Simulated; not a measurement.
# TaZrO3, r2SCAN: a self-consistent calculation at fixed positions

Program: an electronic-structure code (development build), plane waves with its own PAW datasets. The cell is a known structure type with other elements put in, at an estimated volume. It was generated, and needn't be a real material.

## Input

Lengths are in Å, energies in eV and positions fractional. Keys for the starting density, mixing and convergence are left out.

```yaml
crystal:
  lattice:
    - [3.889314, 0.0, 0.0]
    - [0.0, 3.889314, 0.0]
    - [0.0, 0.0, 3.889314]
  atoms:
    - { symbol: Ta, position: [0.5, 0.5, 0.5] }
    - { symbol: Zr, position: [0.0, 0.0, 0.0] }
    - { symbol: O, position: [0.5, 0.5, 0.0] }
    - { symbol: O, position: [0.0, 0.5, 0.5] }
    - { symbol: O, position: [0.5, 0.0, 0.5] }
kpoints:
  mp_grid: { grid: [5, 5, 5], shift: [0.0, 0.0, 0.0] }
magnetization:
  spin_polarized: false
scf:
  occupations: { method: fermi_dirac }
  lower_state_search: "off"
hamiltonian:
  pseudopotentials: { kind: paw }
  xc: r2scan
basis:
  ecutwfc: 500
```

## Result

- Free energy: -15847.4158 eV per cell, -3169.4832 eV per atom (its zero depends on the PAW datasets)
- Energy extrapolated to zero smearing: -15847.3290 eV per cell
- Valence electrons: 43
- k-points at the start of the run: 10
- Spin: not polarised

Electrons near each atom are the smooth valence density's integral over a sphere (radii in Å: Ta 1.40, Zr 1.40, O 0.95). The spheres may overlap, only waves up to 11 Å⁻¹ are summed, and the values aren't ionic charges.

| Atom | Electrons |
|---|---|
| Ta 1 | 12.50 |
| Zr 2 | 9.84 |
| O 3 | 5.86 |
| O 4 | 5.86 |
| O 5 | 5.86 |

Long-wave Fourier components of the smooth valence density, as its integral over the cell times exp(-iG·r), in electrons:

| h k l | d, Å | Re | Im |
|---|---|---|---|
| 0 0 1 | 3.889 | -5.87 | 0.00 |
| 0 1 0 | 3.889 | -5.87 | 0.00 |
| 1 0 0 | 3.889 | -5.87 | 0.00 |
| 0 1 1 | 2.750 | 6.99 | 0.00 |
| 0 1 -1 | 2.750 | 6.99 | 0.00 |
| 1 0 1 | 2.750 | 6.99 | 0.00 |
| 1 0 -1 | 2.750 | 6.99 | 0.00 |
| 1 1 0 | 2.750 | 6.99 | 0.00 |
| 1 -1 0 | 2.750 | 6.99 | 0.00 |
| 1 1 1 | 2.245 | 10.1 | 0.00 |
| 1 1 -1 | 2.245 | 10.1 | 0.00 |
| 1 -1 1 | 2.245 | 10.1 | 0.00 |
| 1 -1 -1 | 2.245 | 10.1 | 0.00 |
| 0 0 2 | 1.945 | 15.3 | 0.00 |

This state isn't known to be the ground state.
